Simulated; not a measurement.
# S4Cs2Ni2, PBE: a self-consistent calculation at fixed positions

Program: an electronic-structure code (development build), plane waves with its own PAW datasets. The cell is a known structure type with other elements put in, at an estimated volume. It was generated, and needn't be a real material.

## Input

Lengths are in Å, energies in eV and positions fractional. Keys for the starting density, mixing and convergence are left out.

```yaml
crystal:
  lattice:
    - [0.0, 0.0, 5.43149818]
    - [7.14512677, 0.0, 0.0]
    - [3.57256339, 5.97264374, -2.71574909]
  atoms:
    - { symbol: S, position: [0.0, 0.244, 0.0] }
    - { symbol: S, position: [0.0, 0.756, 0.0] }
    - { symbol: Cs, position: [0.329, 0.671, 0.658] }
    - { symbol: Cs, position: [0.671, 0.329, 0.342] }
    - { symbol: Ni, position: [0.242, 0.0, 0.0], spin: 2, spin_axis: [0.47821, 0.79948, -0.36352] }
    - { symbol: Ni, position: [0.758, 0.0, 0.0], spin: -2, spin_axis: [0.47821, 0.79948, -0.36352] }
    - { symbol: S, position: [0.651, 0.849, 0.302] }
    - { symbol: S, position: [0.349, 0.151, 0.698] }
kpoints:
  mp_grid: { grid: [4, 3, 3], shift: [0.0, 0.0, 0.5] }
magnetization:
  noncollinear: true
  spin_orbit: false
scf:
  occupations: { method: fermi_dirac, width: 0.0454 }
hamiltonian:
  pseudopotentials: { kind: paw }
  xc: pbe
basis:
  ecutwfc: 420
```

## Result

- Free energy: -26634.1197 eV per cell, -3329.2650 eV per atom (its zero depends on the PAW datasets)
- Energy extrapolated to zero smearing: -26634.1053 eV per cell
- Valence electrons: 78
- k-points at the start of the run: 14
- Spin: spinor wavefunctions
- Total spin moment of the cell: about (0.0, 0.0, 0.0) μB

Electrons near each atom are the smooth valence density's integral over a sphere (radii in Å: S 1.32, Cs 1.40, Ni 1.38). The spheres may overlap, only waves up to 11 Å⁻¹ are summed, and the values aren't ionic charges. The spin moments are the program's own, under a smooth weight round each atom that overlaps its neighbours', so an atom can show some of a neighbour's spin and they needn't add up to the total.

| Atom | Electrons | Spin moment (x, y, z), μB |
|---|---|---|
| S 1 | 5.31 | 0.00, 0.00, 0.00 |
| S 2 | 5.31 | 0.00, 0.00, 0.00 |
| Cs 3 | 6.69 | 0.00, 0.00, 0.00 |
| Cs 4 | 6.69 | 0.00, 0.00, 0.00 |
| Ni 5 | 17.88 | 0.27, 0.44, -0.20 |
| Ni 6 | 17.88 | -0.27, -0.44, 0.20 |
| S 7 | 5.26 | 0.00, 0.00, 0.00 |
| S 8 | 5.26 | 0.00, 0.00, 0.00 |

Long-wave Fourier components of the smooth valence density, as its integral over the cell times exp(-iG·r), in electrons:

| h k l | d, Å | Re | Im |
|---|---|---|---|
| 0 1 0 | 6.132 | 33.1 | 0.00 |
| 0 1 1 | 6.132 | 33.1 | 0.00 |
| 0 0 1 | 5.973 | 32.5 | 0.00 |
| 1 0 0 | 4.944 | -0.12 | 0.00 |
| 1 0 -1 | 4.944 | -0.12 | 0.00 |
| 1 1 0 | 4.324 | 3.80 | 0.00 |
| 1 -1 -1 | 4.324 | 3.80 | 0.00 |
| 0 2 1 | 3.573 | 36.9 | 0.00 |
| 1 1 1 | 3.502 | -0.44 | 0.00 |
| 1 1 -1 | 3.502 | -0.44 | 0.00 |
| 1 -1 0 | 3.502 | -0.44 | 0.00 |
| 1 -1 -2 | 3.502 | -0.44 | 0.00 |
| 0 1 -1 | 3.478 | 30.5 | 0.00 |
| 0 1 2 | 3.478 | 30.5 | 0.00 |

This state isn't known to be the ground state.
